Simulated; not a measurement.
# Ce2Sb2, PBE: a self-consistent calculation at fixed positions

Program: an electronic-structure code (development build), plane waves with its own PAW datasets. The cell matches entry 9008615 of the Crystallography Open Database, at 0.991 times its volume per atom.

## Input

Lengths are in Å, energies in eV and positions fractional. Keys for the starting density, mixing and convergence are left out.

```yaml
crystal:
  lattice:
    - [3.18934458, 6.37868915, 3.18934458]
    - [3.18934458, 0.0, 3.18934458]
    - [-3.18934458, 0.0, 3.18934458]
  atoms:
    - { symbol: Ce, position: [0.0, 0.0, 0.0], spin: 1.0 }
    - { symbol: Ce, position: [0.5, 0.0, 0.5], spin: 1.0 }
    - { symbol: Sb, position: [0.0, 0.5, 0.5] }
    - { symbol: Sb, position: [0.5, 0.5, 0.0] }
kpoints:
  mp_grid: { grid: [3, 5, 4], shift: [0.0, 0.0, 0.5] }
magnetization:
  spin_polarized: true
scf:
  occupations: { method: fermi_dirac }
hamiltonian:
  pseudopotentials: { kind: paw }
  xc: pbe
basis:
  ecutwfc: 420
```

## Result

- Free energy: -26124.6125 eV per cell, -6531.1531 eV per atom (its zero depends on the PAW datasets)
- Energy extrapolated to zero smearing: -26124.3974 eV per cell
- Valence electrons: 54
- k-points at the start of the run: 16
- Spin: collinear
- Total spin moment of the cell: about 1.7 μB

Electrons near each atom are the smooth valence density's integral over a sphere (radii in Å: Ce 1.40, Sb 1.40). The spheres may overlap, only waves up to 11 Å⁻¹ are summed, and the values aren't ionic charges. The spin moments are the program's own, from other spheres that don't overlap.

| Atom | Electrons | Spin moment, μB |
|---|---|---|
| Ce 1 | 9.29 | 0.81 |
| Ce 2 | 9.29 | 0.81 |
| Sb 3 | 13.28 | -0.03 |
| Sb 4 | 13.28 | -0.03 |

Long-wave Fourier components of the smooth valence density, as its integral over the cell times exp(-iG·r), in electrons:

| h k l | d, Å | Re | Im |
|---|---|---|---|
| 0 1 0 | 3.683 | -8.62 | 0.00 |
| 1 0 -1 | 3.683 | -8.62 | 0.00 |
| 2 1 0 | 3.683 | -8.62 | 0.00 |
| 1 0 1 | 3.683 | -8.62 | 0.00 |
| 1 1 1 | 3.189 | 28.7 | 0.00 |
| 1 1 -1 | 3.189 | 28.7 | 0.00 |
| 2 0 0 | 3.189 | 28.7 | 0.00 |
| 0 0 2 | 2.255 | 18.2 | 0.00 |
| 2 2 0 | 2.255 | 18.2 | 0.00 |
| 1 -1 -1 | 2.255 | 18.2 | 0.00 |
| 3 1 1 | 2.255 | 18.2 | 0.00 |
| 3 1 -1 | 2.255 | 18.2 | 0.00 |
| 1 -1 1 | 2.255 | 18.2 | 0.00 |
| 1 2 1 | 1.923 | -8.37 | 0.00 |

This state isn't known to be the ground state. An open f shell has many self-consistent states, and a run often ends in a higher one.
